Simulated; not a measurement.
# K2Dy2S4, PBE: a self-consistent calculation at fixed positions

Program: an electronic-structure code (development build), plane waves with its own PAW datasets. The cell is strained, with displaced atoms. It was generated, and needn't be a real material.

## Input

Lengths are in Å, energies in eV and positions fractional. Keys for the starting density, mixing and convergence are left out.

```yaml
crystal:
  lattice:
    - [6.118154, 3.536189, -0.001869]
    - [-2.035198, 3.528936, -0.000296]
    - [-2.038714, 1.173659, 7.370704]
  atoms:
    - { symbol: K, position: [0.999221, 0.008036, 0.004375] }
    - { symbol: K, position: [0.475779, 0.497543, 0.990432] }
    - { symbol: Dy, position: [0.280926, 0.230013, 0.508858] }
    - { symbol: Dy, position: [0.745175, 0.820131, 0.490498] }
    - { symbol: S, position: [0.123256, 0.630324, 0.717432] }
    - { symbol: S, position: [0.606204, 0.161647, 0.69678] }
    - { symbol: S, position: [0.414661, 0.871643, 0.291474] }
    - { symbol: S, position: [0.875765, 0.310323, 0.312072] }
kpoints:
  mp_grid: { grid: [3, 5, 3], shift: [0.0, 0.5, 0.5] }
magnetization:
  spin_polarized: false
scf:
  occupations: { method: fermi_dirac }
  lower_state_search: "off"
hamiltonian:
  pseudopotentials: { kind: paw }
  xc: pbe
basis:
  ecutwfc: 420
```

## Result

- Free energy: -27900.3581 eV per cell, -3487.5448 eV per atom (its zero depends on the PAW datasets)
- Energy extrapolated to zero smearing: -27899.5928 eV per cell
- Valence electrons: 82
- k-points at the start of the run: 23
- Spin: not polarised

Electrons near each atom are the smooth valence density's integral over a sphere (radii in Å: K 1.40, Dy 1.40, S 1.32). The spheres may overlap, only waves up to 11 Å⁻¹ are summed, and the values aren't ionic charges.

| Atom | Electrons |
|---|---|
| K 1 | 7.85 |
| K 2 | 7.88 |
| Dy 3 | 17.84 |
| Dy 4 | 17.99 |
| S 5 | 5.30 |
| S 6 | 5.42 |
| S 7 | 5.38 |
| S 8 | 5.40 |

Long-wave Fourier components of the smooth valence density, as the integral over the cell of the density times exp(-iG·r), in electrons:

| h k l | d, Å | Re | Im |
|---|---|---|---|
| 0 0 1 | 7.370 | -26.7 | 0.39 |
| 1 0 0 | 6.978 | -5.08 | -0.23 |
| 1 0 -1 | 5.522 | 0.86 | -2.25 |
| 1 0 1 | 4.709 | 7.06 | -2.31 |
| 0 1 0 | 3.927 | 8.87 | -2.98 |
| 0 1 1 | 3.926 | -7.17 | -0.73 |
| 0 0 2 | 3.685 | 28.4 | 1.17 |
| 1 0 -2 | 3.495 | 1.20 | -0.44 |
| 2 0 0 | 3.489 | -12.9 | 5.88 |
| 1 1 0 | 3.487 | -14.2 | 7.55 |
| 1 -1 -1 | 3.484 | -14.3 | -1.07 |
| 2 0 -1 | 3.366 | 24.9 | -2.44 |
| 1 1 1 | 3.363 | 24.9 | -5.37 |
| 1 -1 0 | 3.361 | 23.8 | 3.89 |

This state isn't known to be the ground state. Spin polarisation was switched off, and a magnetic state may lie much lower.
